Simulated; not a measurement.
# As4Th2, PBE: a self-consistent calculation at fixed positions

Program: an electronic-structure code (development build), plane waves with its own PAW datasets. The cell is strained, with displaced atoms. It was generated, and needn't be a real material.

## Input

Lengths are in Å, energies in eV and positions fractional. Keys for the starting density, mixing and convergence are left out.

```yaml
crystal:
  lattice:
    - [4.081046, 0.005654, -2.0e-06]
    - [0.005654, 4.09221, -0.003247]
    - [-4.0e-06, -0.006813, 8.566265]
  atoms:
    - { symbol: As, position: [0.022157, 0.990718, 0.011462] }
    - { symbol: As, position: [0.510589, 0.518977, 0.997717] }
    - { symbol: As, position: [0.499013, 0.010961, 0.644986] }
    - { symbol: As, position: [0.964656, 0.477387, 0.373283] }
    - { symbol: Th, position: [0.490614, 0.995633, 0.295237] }
    - { symbol: Th, position: [0.969073, 0.513012, 0.714256] }
kpoints:
  mp_grid: { grid: [5, 5, 2], shift: [0.5, 0.0, 0.0] }
magnetization:
  spin_polarized: false
scf:
  occupations: { method: gaussian, width: 0.035 }
  lower_state_search: "off"
hamiltonian:
  pseudopotentials: { kind: paw }
  xc: pbe
basis:
  ecutwfc: 420
```

## Result

- Free energy: -45897.9513 eV per cell, -7649.6586 eV per atom (its zero depends on the PAW datasets)
- Energy extrapolated to zero smearing: -45897.9500 eV per cell
- Valence electrons: 84
- k-points at the start of the run: 26
- Spin: not polarised

Electrons near each atom are the smooth valence density's integral over a sphere (radii in Å: As 1.40, Th 1.40). The spheres may overlap, only waves up to 11 Å⁻¹ are summed, and the values aren't ionic charges.

| Atom | Electrons |
|---|---|
| As 1 | 13.93 |
| As 2 | 13.93 |
| As 3 | 14.30 |
| As 4 | 14.30 |
| Th 5 | 8.57 |
| Th 6 | 8.58 |

Long-wave Fourier components of the smooth valence density, as its integral over the cell times exp(-iG·r), in electrons:

| h k l | d, Å | Re | Im |
|---|---|---|---|
| 0 0 1 | 8.566 | 4.45 | 0.41 |
| 0 0 2 | 4.283 | 9.18 | -0.33 |
| 0 1 0 | 4.092 | 0.17 | 0.26 |
| 1 0 0 | 4.081 | -0.48 | 2.58 |
| 0 1 -1 | 3.695 | 1.45 | -2.13 |
| 0 1 1 | 3.690 | -0.16 | 9.11 |
| 1 0 1 | 3.684 | -0.18 | -10.3 |
| 1 0 -1 | 3.684 | -0.96 | 4.90 |
| 0 1 -2 | 2.961 | -3.00 | 19.3 |
| 0 1 2 | 2.957 | -1.22 | -16.1 |
| 1 0 2 | 2.955 | -0.14 | 13.0 |
| 1 0 -2 | 2.955 | 4.03 | -15.4 |
| 1 1 0 | 2.894 | -6.61 | -6.22 |
| 1 -1 0 | 2.886 | -7.07 | -4.00 |

This state isn't known to be the ground state.
